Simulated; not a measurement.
# Dy2As2, PBE: a self-consistent calculation at fixed positions

Program: an electronic-structure code (development build), plane waves with its own PAW datasets. The cell is a known structure type with other elements put in, at an estimated volume. It was generated, and needn't be a real material.

## Input

Lengths are in Å, energies in eV and positions fractional. Keys for the starting density, mixing and convergence are left out.

```yaml
crystal:
  lattice:
    - [5.78785374, 2.89392687, 2.89392687]
    - [2.89392687, 5.78785374, 2.89392687]
    - [2.89392687, 2.89392687, 5.78785374]
  atoms:
    - { symbol: Dy, position: [0.0, 0.0, 0.0], spin: 5.0 }
    - { symbol: Dy, position: [0.5, 0.5, 0.5], spin: -5.0 }
    - { symbol: As, position: [0.25, 0.25, 0.25] }
    - { symbol: As, position: [0.75, 0.75, 0.75] }
kpoints:
  mp_grid: { grid: [5, 5, 5], shift: [0.0, 0.0, 0.0] }
magnetization:
  spin_polarized: true
scf:
  occupations: { method: fermi_dirac }
hamiltonian:
  pseudopotentials: { kind: paw }
  xc: pbe
basis:
  ecutwfc: 420
```

## Result

- Free energy: -30928.7463 eV per cell, -7732.1866 eV per atom (its zero depends on the PAW datasets)
- Energy extrapolated to zero smearing: -30928.5886 eV per cell
- Valence electrons: 70
- k-points at the start of the run: 19
- Spin: collinear
- Total spin moment of the cell: about 0.0 μB

Electrons near each atom are the smooth valence density's integral over a sphere (radii in Å: Dy 1.40, As 1.40). The spheres may overlap, only waves up to 11 Å⁻¹ are summed, and the values aren't ionic charges. The spin moments are the program's own, from other spheres that don't overlap.

| Atom | Electrons | Spin moment, μB |
|---|---|---|
| Dy 1 | 17.77 | 4.76 |
| Dy 2 | 17.77 | -4.76 |
| As 3 | 14.23 | 0.00 |
| As 4 | 14.23 | 0.00 |

Long-wave Fourier components of the smooth valence density, as its integral over the cell times exp(-iG·r), in electrons:

| h k l | d, Å | Re | Im |
|---|---|---|---|
| 1 0 1 | 3.342 | 5.28 | 0.00 |
| 0 1 1 | 3.342 | 5.28 | 0.00 |
| 1 1 0 | 3.342 | 5.28 | 0.00 |
| 2 2 2 | 3.342 | 5.31 | 0.00 |
| 1 1 2 | 2.894 | 44.2 | 0.00 |
| 1 2 1 | 2.894 | 44.2 | 0.00 |
| 2 1 1 | 2.894 | 44.2 | 0.00 |
| 0 1 -1 | 2.046 | 32.2 | 0.00 |
| 1 0 -1 | 2.046 | 32.2 | 0.00 |
| 1 -1 0 | 2.046 | 32.2 | 0.00 |
| 2 3 3 | 2.046 | 32.2 | 0.00 |
| 3 2 3 | 2.046 | 32.2 | 0.00 |
| 3 3 2 | 2.046 | 32.2 | 0.00 |
| 0 0 2 | 1.745 | 2.06 | 0.00 |

This state isn't known to be the ground state. An open f shell has many self-consistent states, and a run often ends in a higher one.
